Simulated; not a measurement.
# Cl6CrHg, PBEsol +U with spin-orbit coupling: a self-consistent calculation at fixed positions

Program: an electronic-structure code (development build), plane waves with its own PAW datasets. The cell is a known structure type with other elements put in, at an estimated volume. It was generated, and needn't be a real material.

## Input

Lengths are in Å, energies in eV and positions fractional. Keys for the starting density, mixing and convergence are left out.

```yaml
crystal:
  lattice:
    - [6.329136, 0.0, 0.0]
    - [-3.164568, 5.481194, 0.0]
    - [0.0, -3.654125, 5.868767]
  atoms:
    - { symbol: Cl, position: [0.2385, 0.857, 0.7855] }
    - { symbol: Cl, position: [0.9285, 0.167, 0.7855] }
    - { symbol: Cl, position: [0.6185, 0.547, 0.7855] }
    - { symbol: Cl, position: [0.7615, 0.143, 0.2145] }
    - { symbol: Cl, position: [0.0715, 0.833, 0.2145] }
    - { symbol: Cl, position: [0.3815, 0.453, 0.2145] }
    - { symbol: Cr, position: [0.0, 0.0, 0.0], spin: 3, spin_axis: [0.0, -0.52856, 0.8489] }
    - { symbol: Hg, position: [0.5, 0.0, 0.5] }
kpoints:
  mp_grid: { grid: [4, 4, 3], shift: [0.0, 0.5, 0.5] }
magnetization:
  noncollinear: true
  spin_orbit: true
scf:
  occupations: { method: fermi_dirac }
hamiltonian:
  pseudopotentials: { kind: paw_fr }
  xc: pbesol
  hubbard:
    projectors: all-electron-ortho-atomic
    sites: [{ species: Cr, l: d, u_eff: 3.41 }]
basis:
  ecutwfc: 420
```

## Result

- Free energy: -23424.7817 eV per cell, -2928.0977 eV per atom (its zero depends on the PAW datasets)
- Energy extrapolated to zero smearing: -23424.6622 eV per cell
- Valence electrons: 76
- k-points at the start of the run: 24
- Spin: spinor wavefunctions
- Total spin moment of the cell: about (0.0, -0.1, 2.3) μB

Electrons near each atom are the smooth valence density's integral over a sphere (radii in Å: Cl 1.28, Cr 1.40, Hg 1.40). The spheres may overlap, only waves up to 11 Å⁻¹ are summed, and the values aren't ionic charges. The spin moments are the program's own, under a smooth weight round each atom that overlaps its neighbours', so an atom can show some of a neighbour's spin and they needn't add up to the total.

| Atom | Electrons | Spin moment (x, y, z), μB |
|---|---|---|
| Cl 1 | 6.13 | 0.00, 0.00, -0.07 |
| Cl 2 | 6.13 | 0.00, 0.00, -0.07 |
| Cl 3 | 6.13 | 0.00, 0.00, -0.07 |
| Cl 4 | 6.13 | 0.00, 0.00, -0.07 |
| Cl 5 | 6.13 | 0.00, 0.00, -0.07 |
| Cl 6 | 6.13 | 0.00, 0.00, -0.07 |
| Cr 7 | 13.41 | 0.02, -0.07, 2.68 |
| Hg 8 | 18.31 | 0.00, 0.00, -0.01 |

Eigenvalues of the Hubbard occupation matrices (spin and orbital together):

- Cr 7 3d: 0.08 0.08 0.08 0.25 0.25 0.45 0.45 0.96 0.96 0.96

Long-wave Fourier components of the smooth valence density, as its integral over the cell times exp(-iG·r), in electrons:

| h k l | d, Å | Re | Im |
|---|---|---|---|
| 0 0 1 | 5.869 | 2.68 | 0.00 |
| 1 0 0 | 5.233 | -2.22 | 0.00 |
| 1 -1 0 | 5.233 | -2.22 | 0.00 |
| 0 1 -1 | 5.233 | -2.22 | 0.00 |
| 0 1 0 | 4.653 | 29.0 | 0.00 |
| 1 0 -1 | 4.653 | 29.0 | 0.00 |
| 1 -1 1 | 4.653 | 29.0 | 0.00 |
| 1 0 1 | 3.432 | 23.1 | 0.00 |
| 1 -1 -1 | 3.432 | 23.1 | 0.00 |
| 0 1 -2 | 3.432 | 23.1 | 0.00 |
| 1 1 -1 | 3.165 | 11.7 | 0.00 |
| 1 -2 1 | 3.165 | 11.7 | 0.00 |
| 2 -1 0 | 3.165 | 11.7 | 0.00 |
| 0 1 1 | 2.963 | -4.31 | 0.00 |

This state isn't known to be the ground state.
